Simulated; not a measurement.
# V7C4, r2SCAN +U: a self-consistent calculation at fixed positions

Program: an electronic-structure code (development build), plane waves with its own PAW datasets. The cell is a crystal's, with a point defect. It was generated, and needn't be a real material.

## Input

Lengths are in Å, energies in eV and positions fractional. Keys for the starting density, mixing and convergence are left out.

```yaml
crystal:
  lattice:
    - [4.484972, 0.01845, 0.064827]
    - [0.023205, 5.885437, 0.184885]
    - [0.071342, 0.161774, 5.069175]
  atoms:
    - { symbol: V, position: [0.260753, 0.13371, 0.076342] }
    - { symbol: V, position: [0.252709, 0.372073, 0.580302] }
    - { symbol: V, position: [0.753037, 0.146361, 0.424041] }
    - { symbol: V, position: [0.757945, 0.878085, 0.917525] }
    - { symbol: V, position: [0.747865, 0.621508, 0.436298] }
    - { symbol: V, position: [0.251492, 0.633, 0.083448] }
    - { symbol: V, position: [0.23693, 0.842655, 0.583706] }
    - { symbol: C, position: [0.996381, 0.375442, 0.254612] }
    - { symbol: C, position: [0.492807, 0.122588, 0.752149] }
    - { symbol: C, position: [0.018405, 0.626472, 0.760834] }
    - { symbol: C, position: [0.505168, 0.873218, 0.250839] }
kpoints:
  mp_grid: { grid: [4, 3, 4], shift: [0.0, 0.5, 0.5] }
magnetization:
  spin_polarized: false
scf:
  occupations: { method: fermi_dirac }
  lower_state_search: "off"
hamiltonian:
  pseudopotentials: { kind: paw }
  xc: r2scan
  hubbard:
    projectors: all-electron-ortho-atomic
    sites: [{ species: V, l: d, u: 3.41, j: 0.8 }]
basis:
  ecutwfc: 500
```

## Result

- Free energy: -21406.3408 eV per cell, -1946.0310 eV per atom (its zero depends on the PAW datasets)
- Energy extrapolated to zero smearing: -21406.2116 eV per cell
- Valence electrons: 107
- k-points at the start of the run: 24
- Spin: not polarised

Electrons near each atom are the smooth valence density's integral over a sphere (radii in Å: V 1.40, C 1.06). The spheres may overlap, only waves up to 11 Å⁻¹ are summed, and the values aren't ionic charges.

| Atom | Electrons |
|---|---|
| V 1 | 12.63 |
| V 2 | 12.68 |
| V 3 | 12.69 |
| V 4 | 12.64 |
| V 5 | 12.60 |
| V 6 | 12.65 |
| V 7 | 12.91 |
| C 8 | 4.07 |
| C 9 | 4.06 |
| C 10 | 4.20 |
| C 11 | 4.11 |

Eigenvalues of the Hubbard occupation matrices (for one spin):

- V 1 3d: 0.21 0.24 0.41 0.46 0.55
- V 2 3d: 0.21 0.29 0.36 0.45 0.57
- V 3 3d: 0.25 0.32 0.39 0.41 0.53
- V 4 3d: 0.17 0.27 0.41 0.45 0.58
- V 5 3d: 0.21 0.29 0.36 0.47 0.54
- V 6 3d: 0.22 0.29 0.38 0.44 0.56
- V 7 3d: 0.24 0.32 0.34 0.45 0.57

Long-wave Fourier components of the smooth valence density, as the integral over the cell of the density times exp(-iG·r), in electrons:

| h k l | d, Å | Re | Im |
|---|---|---|---|
| 0 1 0 | 5.876 | 5.20 | 8.05 |
| 0 0 1 | 5.060 | -9.95 | -3.58 |
| 1 0 0 | 4.484 | 0.48 | -10.6 |
| 0 1 1 | 3.960 | 3.96 | 8.97 |
| 0 1 -1 | 3.720 | 13.1 | 2.26 |
| 1 1 0 | 3.576 | -11.4 | 8.44 |
| 1 -1 0 | 3.553 | -2.96 | 5.82 |
| 1 0 1 | 3.404 | 3.31 | -7.84 |
| 1 0 -1 | 3.310 | -4.54 | -9.15 |
| 1 1 1 | 3.008 | -17.8 | 2.71 |
| 0 2 0 | 2.938 | -6.83 | -8.33 |
| 1 -1 -1 | 2.930 | 1.80 | 0.99 |
| 1 -1 1 | 2.886 | 9.10 | 7.94 |
| 1 1 -1 | 2.840 | 3.12 | 7.71 |

This state isn't known to be the ground state.
